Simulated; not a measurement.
# Sn2FeLa6, PBE: a self-consistent calculation at fixed positions

Program: an electronic-structure code (development build), plane waves with its own PAW datasets. The cell is a known structure type with other elements put in, then strained and with its atoms displaced. It was generated, and needn't be a real material.

## Input

Lengths are in Å, energies in eV and positions fractional. Keys for the starting density, mixing and convergence are left out.

```yaml
crystal:
  lattice:
    - [4.243523, 7.159612, -0.064026]
    - [-4.401928, 7.251067, 0.157629]
    - [-0.113061, 0.027565, 4.354398]
  atoms:
    - { symbol: Sn, position: [0.36477, 0.338234, 0.007389] }
    - { symbol: Sn, position: [0.727532, 0.644322, 0.050615] }
    - { symbol: Fe, position: [0.977313, 0.0545, 0.49403] }
    - { symbol: La, position: [0.622595, 0.391003, 0.41262] }
    - { symbol: La, position: [0.395241, 0.023166, 0.518282] }
    - { symbol: La, position: [0.00945, 0.587118, 0.481374] }
    - { symbol: La, position: [0.233857, 0.772756, 0.070718] }
    - { symbol: La, position: [0.757544, 0.011579, 0.050235] }
    - { symbol: La, position: [0.999533, 0.25875, 0.022684] }
kpoints:
  mp_grid: { grid: [3, 3, 4], shift: [0.5, 0.5, 0.0] }
magnetization:
  spin_polarized: false
scf:
  occupations: { method: fermi_dirac }
  lower_state_search: "off"
hamiltonian:
  pseudopotentials: { kind: paw }
  xc: pbe
basis:
  ecutwfc: 420
```

## Result

- Free energy: -54030.9938 eV per cell, -6003.4438 eV per atom (its zero depends on the PAW datasets)
- Energy extrapolated to zero smearing: -54030.8009 eV per cell
- Valence electrons: 110
- k-points at the start of the run: 19
- Spin: not polarised

Electrons near each atom are the smooth valence density's integral over a sphere (radii in Å: Sn 1.40, Fe 1.40, La 1.40). The spheres may overlap, only waves up to 11 Å⁻¹ are summed, and the values aren't ionic charges.

| Atom | Electrons |
|---|---|
| Sn 1 | 12.44 |
| Sn 2 | 12.48 |
| Fe 3 | 15.63 |
| La 4 | 8.35 |
| La 5 | 8.22 |
| La 6 | 8.32 |
| La 7 | 8.27 |
| La 8 | 8.38 |
| La 9 | 8.45 |

Long-wave Fourier components of the smooth valence density, as its integral over the cell times exp(-iG·r), in electrons:

| h k l | d, Å | Re | Im |
|---|---|---|---|
| 0 1 0 | 7.477 | 3.81 | -9.05 |
| 1 0 0 | 7.339 | 10.7 | 5.52 |
| 1 1 0 | 7.204 | 5.73 | -0.50 |
| 0 0 1 | 4.350 | 7.23 | -13.6 |
| 1 -1 0 | 4.318 | 15.4 | -3.49 |
| 1 2 0 | 4.235 | 19.6 | -9.25 |
| 2 1 0 | 4.160 | 18.6 | -8.29 |
| 0 1 1 | 3.845 | -12.5 | 6.47 |
| 1 0 -1 | 3.805 | -16.6 | 0.70 |
| 1 1 1 | 3.744 | -12.6 | 1.00 |
| 0 2 0 | 3.738 | 6.90 | -8.59 |
| 1 1 -1 | 3.704 | -11.4 | 8.29 |
| 1 0 1 | 3.682 | -7.55 | 0.69 |
| 0 1 -1 | 3.680 | -16.1 | 0.33 |

This state isn't known to be the ground state.
